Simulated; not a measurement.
# ReN2Te6, PBE: a self-consistent calculation at fixed positions

Program: an electronic-structure code (development build), plane waves with its own PAW datasets. The cell is disordered. It was generated, and needn't be a real material.

## Input

Lengths are in Å, energies in eV and positions fractional. Keys for the starting density, mixing and convergence are left out.

```yaml
crystal:
  lattice:
    - [7.033347, -0.374593, -0.410062]
    - [0.288091, 6.535031, 0.837481]
    - [-0.781802, 0.74685, 8.083797]
  atoms:
    - { symbol: Re, position: [0.295626, 0.732872, 0.907741] }
    - { symbol: "N", position: [0.616229, 0.945374, 0.161846] }
    - { symbol: "N", position: [0.838771, 0.716973, 0.777288] }
    - { symbol: Te, position: [0.770185, 0.37128, 0.272801] }
    - { symbol: Te, position: [0.989993, 0.815554, 0.427264] }
    - { symbol: Te, position: [0.20708, 0.177389, 0.108331] }
    - { symbol: Te, position: [0.149492, 0.29028, 0.645358] }
    - { symbol: Te, position: [0.706042, 0.25401, 0.834512] }
    - { symbol: Te, position: [0.503548, 0.964034, 0.515699] }
kpoints:
  mp_grid: { grid: [3, 3, 3], shift: [0.5, 0.5, 0.0] }
magnetization:
  spin_polarized: false
scf:
  occupations: { method: fermi_dirac }
  lower_state_search: "off"
hamiltonian:
  pseudopotentials: { kind: paw }
  xc: pbe
basis:
  ecutwfc: 420
```

## Result

- Free energy: -53492.5424 eV per cell, -5943.6158 eV per atom (its zero depends on the PAW datasets)
- Energy extrapolated to zero smearing: -53492.2309 eV per cell
- Valence electrons: 121
- k-points at the start of the run: 14
- Spin: not polarised

Electrons near each atom are the smooth valence density's integral over a sphere (radii in Å: Re 1.40, N 1.02, Te 1.40). The spheres may overlap, only waves up to 11 Å⁻¹ are summed, and the values aren't ionic charges.

| Atom | Electrons |
|---|---|
| Re 1 | 12.79 |
| N 2 | 4.11 |
| N 3 | 4.09 |
| Te 4 | 13.74 |
| Te 5 | 13.71 |
| Te 6 | 13.73 |
| Te 7 | 13.75 |
| Te 8 | 13.69 |
| Te 9 | 13.70 |

Long-wave Fourier components of the smooth valence density, as its integral over the cell times exp(-iG·r), in electrons:

| h k l | d, Å | Re | Im |
|---|---|---|---|
| 0 0 1 | 7.869 | -5.16 | 3.57 |
| 1 0 0 | 6.965 | 5.35 | -1.66 |
| 0 1 0 | 6.443 | 13.8 | -15.2 |
| 1 0 -1 | 5.681 | -15.1 | -2.77 |
| 0 1 1 | 5.603 | -8.97 | -12.7 |
| 1 0 1 | 4.849 | 0.96 | -11.2 |
| 1 1 0 | 4.772 | -5.68 | -9.29 |
| 1 -1 0 | 4.689 | -17.5 | -6.58 |
| 1 -1 -1 | 4.589 | 12.2 | 9.77 |
| 0 1 -1 | 4.535 | -8.11 | -4.69 |
| 1 1 1 | 4.172 | 11.4 | -7.02 |
| 1 1 -1 | 3.995 | 24.6 | -10.0 |
| 0 0 2 | 3.935 | -0.28 | 4.92 |
| 0 1 2 | 3.729 | -3.61 | 14.4 |

This state isn't known to be the ground state.
